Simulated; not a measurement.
# Cd4Ge2, r2SCAN: a self-consistent calculation at fixed positions

Program: an electronic-structure code (development build), plane waves with its own PAW datasets. The cell is a known structure type with other elements put in, at an estimated volume. It was generated, and needn't be a real material.

## Input

Lengths are in Å, energies in eV and positions fractional. Keys for the starting density, mixing and convergence are left out.

```yaml
crystal:
  lattice:
    - [4.250163, 0.0, 0.0]
    - [0.0, 4.250163, 0.0]
    - [0.0, 0.0, 6.484906]
  atoms:
    - { symbol: Cd, position: [0.0, 0.0, 0.0] }
    - { symbol: Cd, position: [0.5, 0.5, 0.0] }
    - { symbol: Cd, position: [0.0, 0.5, 0.27] }
    - { symbol: Cd, position: [0.5, 0.0, 0.73] }
    - { symbol: Ge, position: [0.0, 0.5, 0.7] }
    - { symbol: Ge, position: [0.5, 0.0, 0.3] }
kpoints:
  mp_grid: { grid: [4, 4, 3], shift: [0.5, 0.5, 0.0] }
magnetization:
  spin_polarized: false
scf:
  occupations: { method: methfessel_paxton, width: 0.0243 }
  lower_state_search: "off"
hamiltonian:
  pseudopotentials: { kind: paw }
  xc: r2scan
basis:
  ecutwfc: 500
```

## Result

- Free energy: -41676.4460 eV per cell, -6946.0743 eV per atom (its zero depends on the PAW datasets)
- Energy extrapolated to zero smearing: -41676.4461 eV per cell
- Valence electrons: 108
- k-points at the start of the run: 6
- Spin: not polarised

Electrons near each atom are the smooth valence density's integral over a sphere (radii in Å: Cd 1.40, Ge 1.40). The spheres may overlap, only waves up to 11 Å⁻¹ are summed, and the values aren't ionic charges.

| Atom | Electrons |
|---|---|
| Cd 1 | 18.94 |
| Cd 2 | 18.94 |
| Cd 3 | 18.87 |
| Cd 4 | 18.87 |
| Ge 5 | 12.85 |
| Ge 6 | 12.85 |

Long-wave Fourier components of the smooth valence density, as its integral over the cell times exp(-iG·r), in electrons:

| h k l | d, Å | Re | Im |
|---|---|---|---|
| 0 0 1 | 6.485 | 23.8 | 0.00 |
| 0 1 1 | 3.555 | 0.00 | 9.39 |
| 0 1 -1 | 3.555 | 0.00 | -9.39 |
| 1 0 1 | 3.555 | 0.00 | -9.39 |
| 1 0 -1 | 3.555 | 0.00 | 9.39 |
| 0 0 2 | 3.243 | -15.4 | 0.00 |
| 1 1 0 | 3.005 | -19.3 | 0.00 |
| 1 -1 0 | 3.005 | -19.3 | 0.00 |
| 1 1 1 | 2.727 | 33.8 | 0.00 |
| 1 1 -1 | 2.727 | 33.8 | 0.00 |
| 1 -1 1 | 2.727 | 33.8 | 0.00 |
| 1 -1 -1 | 2.727 | 33.8 | 0.00 |
| 0 1 2 | 2.578 | 0.00 | 4.39 |
| 0 1 -2 | 2.578 | 0.00 | -4.39 |

This state isn't known to be the ground state.
